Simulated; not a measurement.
# Cs2S4Ag6, a composed functional: a self-consistent calculation at fixed positions

Program: an electronic-structure code (development build), plane waves with its own PAW datasets. The cell is strained, with displaced atoms. It was generated, and needn't be a real material.

## Input

Lengths are in Å, energies in eV and positions fractional. Keys for the starting density, mixing and convergence are left out.

```yaml
crystal:
  lattice:
    - [0.022021, 4.364552, 0.014166]
    - [8.166374, -2.141097, -0.060501]
    - [3.602364, -0.00921, -8.217536]
  atoms:
    - { symbol: Cs, position: [0.135806, 0.272901, 0.958585] }
    - { symbol: Cs, position: [0.864036, 0.724906, 0.040417] }
    - { symbol: S, position: [0.196676, 0.382245, 0.319634] }
    - { symbol: S, position: [0.803633, 0.611761, 0.683698] }
    - { symbol: Ag, position: [0.594441, 0.192446, 0.351383] }
    - { symbol: Ag, position: [0.417142, 0.812457, 0.644161] }
    - { symbol: Ag, position: [0.674722, 0.375729, 0.572686] }
    - { symbol: Ag, position: [0.31075, 0.61755, 0.427792] }
    - { symbol: Ag, position: [0.067629, 0.115298, 0.601989] }
    - { symbol: Ag, position: [0.950098, 0.886469, 0.397151] }
    - { symbol: S, position: [0.516101, 0.039483, 0.763911] }
    - { symbol: S, position: [0.477193, 0.959272, 0.233829] }
kpoints:
  mp_grid: { grid: [4, 3, 3], shift: [0.5, 0.5, 0.5] }
magnetization:
  spin_polarized: false
scf:
  occupations: { method: fermi_dirac }
  lower_state_search: "off"
hamiltonian:
  pseudopotentials: { kind: paw }
  xc: { exchange: slater, correlation: lyp }
basis:
  ecutwfc: 420
```

## Result

- Free energy: -58705.4286 eV per cell, -4892.1191 eV per atom (its zero depends on the PAW datasets)
- Energy extrapolated to zero smearing: -58705.4265 eV per cell
- Valence electrons: 156
- k-points at the start of the run: 18
- Spin: not polarised

Electrons near each atom are the smooth valence density's integral over a sphere (radii in Å: Cs 1.40, S 1.32, Ag 1.40). The spheres may overlap, only waves up to 11 Å⁻¹ are summed, and the values aren't ionic charges.

| Atom | Electrons |
|---|---|
| Cs 1 | 6.65 |
| Cs 2 | 6.65 |
| S 3 | 5.21 |
| S 4 | 5.17 |
| Ag 5 | 18.03 |
| Ag 6 | 18.03 |
| Ag 7 | 18.04 |
| Ag 8 | 18.03 |
| Ag 9 | 18.08 |
| Ag 10 | 18.05 |
| S 11 | 5.25 |
| S 12 | 5.23 |

Long-wave Fourier components of the smooth valence density, as the integral over the cell of the density times exp(-iG·r), in electrons:

| h k l | d, Å | Re | Im |
|---|---|---|---|
| 0 0 1 | 8.194 | -71.1 | -0.23 |
| 0 1 0 | 7.468 | 14.1 | -1.01 |
| 0 1 1 | 7.160 | -5.47 | 0.74 |
| 0 1 -1 | 4.655 | -1.93 | 0.25 |
| 0 1 2 | 4.434 | -14.5 | -0.35 |
| 1 0 0 | 4.203 | -8.87 | -1.38 |
| 1 -1 0 | 4.176 | -4.36 | -1.40 |
| 0 0 2 | 4.097 | 14.3 | -0.18 |
| 0 2 1 | 4.083 | -1.62 | -0.58 |
| 1 -1 -1 | 3.916 | 6.93 | -0.25 |
| 1 0 1 | 3.916 | 9.62 | 0.24 |
| 0 2 0 | 3.734 | -16.6 | 0.64 |
| 1 0 -1 | 3.585 | 5.89 | 2.52 |
| 0 2 2 | 3.580 | 2.81 | 0.63 |

This state isn't known to be the ground state.
